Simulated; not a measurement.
# C2H6, PBE: a self-consistent calculation at fixed positions

Program: an electronic-structure code (development build), plane waves with its own PAW datasets. The system is an isolated atom, molecule or cluster in a periodic box.

## Input

Lengths are in Å, energies in eV and positions fractional. Keys for the starting density, mixing and convergence are left out.

```yaml
crystal:
  lattice:
    - [13.306413, 0.0, 0.0]
    - [0.0, 13.840133, 0.0]
    - [0.0, 0.0, 13.225878]
  atoms:
    - { symbol: C, position: [0.509738853, 0.447029396, 0.495742727] }
    - { symbol: C, position: [0.504251813, 0.563573629, 0.471604357] }
    - { symbol: H, position: [0.542178874, 0.436314546, 0.571120843] }
    - { symbol: H, position: [0.537650471, 0.409844576, 0.436193349] }
    - { symbol: H, position: [0.426860368, 0.423277393, 0.504635319] }
    - { symbol: H, position: [0.57371656, 0.576498603, 0.428879157] }
    - { symbol: H, position: [0.42628344, 0.57610457, 0.439910486] }
    - { symbol: H, position: [0.508892944, 0.590155424, 0.548486005] }
kpoints:
  mp_grid: { grid: [1, 1, 1], shift: [0.0, 0.0, 0.0] }
magnetization:
  spin_polarized: false
scf:
  occupations: { method: methfessel_paxton, width: 0.0201 }
  lower_state_search: "off"
hamiltonian:
  pseudopotentials: { kind: paw }
  xc: pbe
basis:
  ecutwfc: 420
```

## Result

- Free energy: -598.1461 eV per cell, -74.7683 eV per atom (its zero depends on the PAW datasets)
- Energy extrapolated to zero smearing: -598.1461 eV per cell
- Valence electrons: 14
- k-points at the start of the run: 1
- Spin: not polarised

Electrons near each atom are the smooth valence density's integral over a sphere (radii in Å: C 1.06, H 0.66). The spheres may overlap, only waves up to 11 Å⁻¹ are summed, and the values aren't ionic charges.

| Atom | Electrons |
|---|---|
| C 1 | 4.51 |
| C 2 | 4.44 |
| H 3 | 0.87 |
| H 4 | 0.98 |
| H 5 | 0.81 |
| H 6 | 0.86 |
| H 7 | 0.82 |
| H 8 | 0.89 |

Long-wave Fourier components of the smooth valence density, as its integral over the cell times exp(-iG·r), in electrons:

| h k l | d, Å | Re | Im |
|---|---|---|---|
| 0 1 0 | 13.840 | -12.4 | 0.31 |
| 1 0 0 | 13.306 | -13.3 | 0.45 |
| 0 0 1 | 13.226 | -13.2 | -1.22 |
| 1 1 0 | 9.592 | 11.8 | -0.69 |
| 1 -1 0 | 9.592 | 11.8 | -0.11 |
| 0 1 1 | 9.562 | 12.1 | 0.81 |
| 0 1 -1 | 9.562 | 11.3 | -1.32 |
| 1 0 1 | 9.380 | 12.6 | 0.74 |
| 1 0 -1 | 9.380 | 12.5 | -1.51 |
| 1 1 1 | 7.765 | -11.6 | -0.40 |
| 1 1 -1 | 7.765 | -10.8 | 1.57 |
| 1 -1 1 | 7.765 | -10.8 | -0.88 |
| 1 -1 -1 | 7.765 | -11.5 | 1.09 |
| 0 2 0 | 6.920 | 8.31 | -0.43 |

This state isn't known to be the ground state.
